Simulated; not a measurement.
# O6Ba2LuMnF, r2SCAN: a self-consistent calculation at fixed positions

Program: an electronic-structure code (development build), plane waves with its own PAW datasets. The cell is a crystal's, with a point defect. It was generated, and needn't be a real material.

## Input

Lengths are in Å, energies in eV and positions fractional. Keys for the starting density, mixing and convergence are left out.

```yaml
crystal:
  lattice:
    - [0.020828, 4.493199, 4.349636]
    - [4.459514, 0.032494, 4.337971]
    - [4.427321, 4.44934, 0.064687]
  atoms:
    - { symbol: O, position: [0.714237, 0.267997, 0.271588] }
    - { symbol: O, position: [0.263494, 0.742031, 0.255858] }
    - { symbol: O, position: [0.253594, 0.724071, 0.744052] }
    - { symbol: O, position: [0.721485, 0.260269, 0.735914] }
    - { symbol: O, position: [0.271973, 0.252849, 0.739649] }
    - { symbol: O, position: [0.736318, 0.732659, 0.277857] }
    - { symbol: Ba, position: [0.251314, 0.245498, 0.259667] }
    - { symbol: Ba, position: [0.7697, 0.731682, 0.73969] }
    - { symbol: Lu, position: [0.491231, 0.486107, 0.502002] }
    - { symbol: Mn, position: [0.002352, 0.996428, 0.991229] }
    - { symbol: F, position: [0.667764, 0.333208, 0.897945] }
kpoints:
  mp_grid: { grid: [4, 4, 4], shift: [0.5, 0.5, 0.5] }
magnetization:
  spin_polarized: false
scf:
  occupations: { method: fermi_dirac, width: 0.1377 }
  lower_state_search: "off"
hamiltonian:
  pseudopotentials: { kind: paw }
  xc: r2scan
basis:
  ecutwfc: 500
```

## Result

- Free energy: -34795.7868 eV per cell, -3163.2533 eV per atom (its zero depends on the PAW datasets)
- Energy extrapolated to zero smearing: -34795.4952 eV per cell
- Valence electrons: 103
- k-points at the start of the run: 32
- Spin: not polarised

Electrons near each atom are the smooth valence density's integral over a sphere (radii in Å: O 0.95, Ba 1.40, Lu 1.40, Mn 1.40, F 0.96). The spheres may overlap, only waves up to 11 Å⁻¹ are summed, and the values aren't ionic charges.

| Atom | Electrons |
|---|---|
| O 1 | 5.64 |
| O 2 | 5.57 |
| O 3 | 5.58 |
| O 4 | 6.56 |
| O 5 | 5.65 |
| O 6 | 5.57 |
| Ba 7 | 7.31 |
| Ba 8 | 7.32 |
| Lu 9 | 23.82 |
| Mn 10 | 13.81 |
| F 11 | 7.45 |

Long-wave Fourier components of the smooth valence density, as its integral over the cell times exp(-iG·r), in electrons:

| h k l | d, Å | Re | Im |
|---|---|---|---|
| 1 1 1 | 5.125 | -6.03 | 1.31 |
| 1 0 0 | 5.092 | -15.0 | 3.62 |
| 0 1 0 | 5.074 | -15.1 | -6.82 |
| 0 0 1 | 5.024 | -7.37 | 4.51 |
| 1 0 1 | 4.455 | 26.9 | 3.46 |
| 0 1 1 | 4.433 | 32.7 | -3.97 |
| 1 1 0 | 4.311 | 37.5 | 4.43 |
| 1 -1 0 | 3.146 | 24.1 | -8.48 |
| 1 1 2 | 3.138 | 28.0 | 6.45 |
| 2 1 1 | 3.125 | 21.4 | 6.73 |
| 1 2 1 | 3.109 | 26.2 | -0.47 |
| 1 0 -1 | 3.072 | 26.5 | 3.76 |
| 0 1 -1 | 3.071 | 21.1 | -0.12 |
| 2 1 2 | 2.691 | -9.70 | -2.34 |

This state isn't known to be the ground state.
